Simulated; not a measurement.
# Al10Mo2Br, PBE: a self-consistent calculation at fixed positions

Program: an electronic-structure code (development build), plane waves with its own PAW datasets. The cell is a crystal's, with a point defect. It was generated, and needn't be a real material.

## Input

Lengths are in Å, energies in eV and positions fractional. Keys for the starting density, mixing and convergence are left out.

```yaml
crystal:
  lattice:
    - [5.297245, 0.001245, -0.001729]
    - [-2.647545, 4.595706, 0.006825]
    - [-0.003119, 0.012414, 9.545229]
  atoms:
    - { symbol: Al, position: [0.333772, 0.345454, 0.246815] }
    - { symbol: Al, position: [0.006127, 0.322283, 0.740943] }
    - { symbol: Al, position: [0.677644, 0.013705, 0.254369] }
    - { symbol: Al, position: [0.680383, 0.658867, 0.7575] }
    - { symbol: Al, position: [0.00745, 0.666118, 0.251524] }
    - { symbol: Al, position: [0.326128, 0.002915, 0.754554] }
    - { symbol: Al, position: [0.009473, 0.000927, 0.003268] }
    - { symbol: Al, position: [0.990457, 0.00532, 0.499669] }
    - { symbol: Mo, position: [0.32584, 0.666153, 0.494725] }
    - { symbol: Mo, position: [0.669356, 0.349653, 0.991093] }
    - { symbol: Al, position: [0.35644, 0.68865, 0.001527] }
    - { symbol: Al, position: [0.66443, 0.336373, 0.489776] }
    - { symbol: Br, position: [0.2959, 0.95303, 0.100426] }
kpoints:
  mp_grid: { grid: [4, 4, 2], shift: [0.0, 0.0, 0.0] }
magnetization:
  spin_polarized: false
scf:
  occupations: { method: fermi_dirac }
  lower_state_search: "off"
hamiltonian:
  pseudopotentials: { kind: paw }
  xc: pbe
basis:
  ecutwfc: 420
```

## Result

- Free energy: -18057.8428 eV per cell, -1389.0648 eV per atom (its zero depends on the PAW datasets)
- Energy extrapolated to zero smearing: -18057.7519 eV per cell
- Valence electrons: 65
- k-points at the start of the run: 20
- Spin: not polarised

Electrons near each atom are the smooth valence density's integral over a sphere (radii in Å: Al 1.40, Mo 1.40, Br 1.40). The spheres may overlap, only waves up to 11 Å⁻¹ are summed, and the values aren't ionic charges.

| Atom | Electrons |
|---|---|
| Al 1 | 2.11 |
| Al 2 | 1.90 |
| Al 3 | 2.13 |
| Al 4 | 1.93 |
| Al 5 | 2.44 |
| Al 6 | 1.93 |
| Al 7 | 2.81 |
| Al 8 | 1.90 |
| Mo 9 | 12.34 |
| Mo 10 | 12.70 |
| Al 11 | 2.95 |
| Al 12 | 1.91 |
| Br 13 | 7.54 |

Long-wave Fourier components of the smooth valence density, as its integral over the cell times exp(-iG·r), in electrons:

| h k l | d, Å | Re | Im |
|---|---|---|---|
| 0 0 1 | 9.545 | 5.09 | -3.70 |
| 0 0 2 | 4.773 | 20.1 | -2.32 |
| 0 1 0 | 4.596 | -5.69 | 1.84 |
| 1 0 0 | 4.591 | -9.84 | -4.55 |
| 1 -1 0 | 4.589 | -11.2 | -4.52 |
| 0 1 1 | 4.145 | 4.07 | -15.9 |
| 1 -1 -1 | 4.139 | 0.42 | -20.1 |
| 1 0 1 | 4.138 | -4.60 | 12.9 |
| 0 1 -1 | 4.137 | 1.11 | -11.1 |
| 1 0 -1 | 4.136 | 1.61 | 11.6 |
| 1 -1 1 | 4.133 | -1.69 | -17.0 |
| 0 1 2 | 3.315 | -6.30 | -2.88 |
| 1 -1 -2 | 3.311 | -6.09 | -2.26 |
| 1 0 2 | 3.310 | -11.2 | -1.13 |

This state isn't known to be the ground state.
